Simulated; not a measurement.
# CsIN3O6, r2SCAN: a self-consistent calculation at fixed positions

Program: an electronic-structure code (development build), plane waves with its own PAW datasets. The cell is a known structure type with other elements put in, at an estimated volume. It was generated, and needn't be a real material.

## Input

Lengths are in Å, energies in eV and positions fractional. Keys for the starting density, mixing and convergence are left out.

```yaml
crystal:
  lattice:
    - [5.682129, 0.0, 0.0]
    - [0.0, 5.682129, 0.0]
    - [0.0, 0.0, 5.682129]
  atoms:
    - { symbol: Cs, position: [0.0, 0.0, 0.0] }
    - { symbol: I, position: [0.5, 0.5, 0.5] }
    - { symbol: "N", position: [0.0, 0.5, 0.5] }
    - { symbol: "N", position: [0.5, 0.0, 0.5] }
    - { symbol: "N", position: [0.5, 0.5, 0.0] }
    - { symbol: O, position: [0.0, 0.24, 0.5] }
    - { symbol: O, position: [0.0, 0.76, 0.5] }
    - { symbol: O, position: [0.5, 0.0, 0.24] }
    - { symbol: O, position: [0.5, 0.0, 0.76] }
    - { symbol: O, position: [0.24, 0.5, 0.0] }
    - { symbol: O, position: [0.76, 0.5, 0.0] }
kpoints:
  mp_grid: { grid: [3, 3, 3], shift: [0.5, 0.5, 0.5] }
magnetization:
  spin_polarized: false
scf:
  occupations: { method: fermi_dirac }
  lower_state_search: "off"
hamiltonian:
  pseudopotentials: { kind: paw }
  xc: r2scan
basis:
  ecutwfc: 500
```

## Result

- Free energy: -17752.1262 eV per cell, -1613.8297 eV per atom (its zero depends on the PAW datasets)
- Energy extrapolated to zero smearing: -17751.8980 eV per cell
- Valence electrons: 77
- k-points at the start of the run: 4
- Spin: not polarised

Electrons near each atom are the smooth valence density's integral over a sphere (radii in Å: Cs 1.40, I 1.40, N 1.02, O 0.95). The spheres may overlap, only waves up to 11 Å⁻¹ are summed, and the values aren't ionic charges.

| Atom | Electrons |
|---|---|
| Cs 1 | 6.68 |
| I 2 | 14.93 |
| N 3 | 4.72 |
| N 4 | 4.72 |
| N 5 | 4.72 |
| O 6 | 5.45 |
| O 7 | 5.45 |
| O 8 | 5.45 |
| O 9 | 5.45 |
| O 10 | 5.45 |
| O 11 | 5.45 |

Long-wave Fourier components of the smooth valence density, as its integral over the cell times exp(-iG·r), in electrons:

| h k l | d, Å | Re | Im |
|---|---|---|---|
| 0 0 1 | 5.682 | -11.6 | 0.00 |
| 0 1 0 | 5.682 | -11.6 | 0.00 |
| 1 0 0 | 5.682 | -11.6 | 0.00 |
| 0 1 1 | 4.018 | 3.36 | 0.00 |
| 0 1 -1 | 4.018 | 3.36 | 0.00 |
| 1 0 1 | 4.018 | 3.36 | 0.00 |
| 1 0 -1 | 4.018 | 3.36 | 0.00 |
| 1 1 0 | 4.018 | 3.36 | 0.00 |
| 1 -1 0 | 4.018 | 3.36 | 0.00 |
| 1 1 1 | 3.281 | 0.87 | 0.00 |
| 1 1 -1 | 3.281 | 0.87 | 0.00 |
| 1 -1 1 | 3.281 | 0.87 | 0.00 |
| 1 -1 -1 | 3.281 | 0.87 | 0.00 |
| 0 0 2 | 2.841 | 29.0 | 0.00 |

This state isn't known to be the ground state.
